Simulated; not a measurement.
# Se8P2Cu6, r2SCAN: a self-consistent calculation at fixed positions

Program: an electronic-structure code (development build), plane waves with its own PAW datasets. The cell is a crystal's, with a point defect. It was generated, and needn't be a real material.

## Input

Lengths are in Å, energies in eV and positions fractional. Keys for the starting density, mixing and convergence are left out.

```yaml
crystal:
  lattice:
    - [7.815702, 0.030671, -0.062545]
    - [0.026564, 6.713157, -0.016031]
    - [-0.0519, -0.015359, 6.425278]
  atoms:
    - { symbol: Se, position: [0.50366, 0.664367, 0.657314] }
    - { symbol: Se, position: [0.011936, 0.296931, 0.158094] }
    - { symbol: P, position: [0.498708, 0.677194, 0.003284] }
    - { symbol: P, position: [0.003177, 0.325134, 0.500694] }
    - { symbol: Se, position: [0.489908, 0.370285, 0.120975] }
    - { symbol: Se, position: [0.0018, 0.632539, 0.623287] }
    - { symbol: Cu, position: [0.272975, 0.187762, 0.981407] }
    - { symbol: Cu, position: [0.255192, 0.809297, 0.490947] }
    - { symbol: Se, position: [0.737785, 0.167929, 0.006968] }
    - { symbol: Cu, position: [0.757136, 0.839314, 0.463092] }
    - { symbol: Se, position: [0.242998, 0.143091, 0.626615] }
    - { symbol: Cu, position: [0.26016, 0.826827, 0.125111] }
    - { symbol: Se, position: [0.769986, 0.164131, 0.622244] }
    - { symbol: Se, position: [0.738866, 0.823532, 0.123917] }
    - { symbol: Cu, position: [0.484921, 0.359853, 0.512959] }
    - { symbol: Cu, position: [0.003118, 0.653217, 0.984952] }
kpoints:
  mp_grid: { grid: [3, 3, 3], shift: [0.0, 0.5, 0.5] }
magnetization:
  spin_polarized: false
scf:
  occupations: { method: fermi_dirac }
  lower_state_search: "off"
hamiltonian:
  pseudopotentials: { kind: paw }
  xc: r2scan
basis:
  ecutwfc: 500
```

## Result

- Free energy: -85126.6524 eV per cell, -5320.4158 eV per atom (its zero depends on the PAW datasets)
- Energy extrapolated to zero smearing: -85126.5515 eV per cell
- Valence electrons: 252
- k-points at the start of the run: 14
- Spin: not polarised

Electrons near each atom are the smooth valence density's integral over a sphere (radii in Å: Se 1.40, P 1.39, Cu 1.40). The spheres may overlap, only waves up to 11 Å⁻¹ are summed, and the values aren't ionic charges.

| Atom | Electrons |
|---|---|
| Se 1 | 15.29 |
| Se 2 | 15.22 |
| P 3 | 4.93 |
| P 4 | 4.87 |
| Se 5 | 15.31 |
| Se 6 | 15.28 |
| Cu 7 | 18.69 |
| Cu 8 | 18.52 |
| Se 9 | 15.10 |
| Cu 10 | 18.63 |
| Se 11 | 15.15 |
| Cu 12 | 18.50 |
| Se 13 | 15.16 |
| Se 14 | 15.35 |
| Cu 15 | 18.53 |
| Cu 16 | 18.43 |

Long-wave Fourier components of the smooth valence density, as the integral over the cell of the density times exp(-iG·r), in electrons:

| h k l | d, Å | Re | Im |
|---|---|---|---|
| 1 0 0 | 7.815 | -3.13 | -10.6 |
| 0 1 0 | 6.713 | 4.68 | 7.24 |
| 0 0 1 | 6.425 | -0.64 | -2.79 |
| 1 1 0 | 5.112 | 2.07 | 17.8 |
| 1 -1 0 | 5.073 | 4.58 | -14.1 |
| 1 0 -1 | 5.002 | 13.9 | -4.33 |
| 1 0 1 | 4.924 | 17.7 | -6.27 |
| 0 1 -1 | 4.652 | -6.05 | -11.8 |
| 0 1 1 | 4.631 | 5.47 | -22.1 |
| 1 1 -1 | 4.028 | -16.2 | 3.04 |
| 1 -1 -1 | 3.995 | -16.3 | -4.73 |
| 1 1 1 | 3.973 | -17.5 | -2.95 |
| 1 -1 1 | 3.968 | -3.11 | -7.53 |
| 2 0 0 | 3.907 | -25.9 | 8.66 |

This state isn't known to be the ground state.
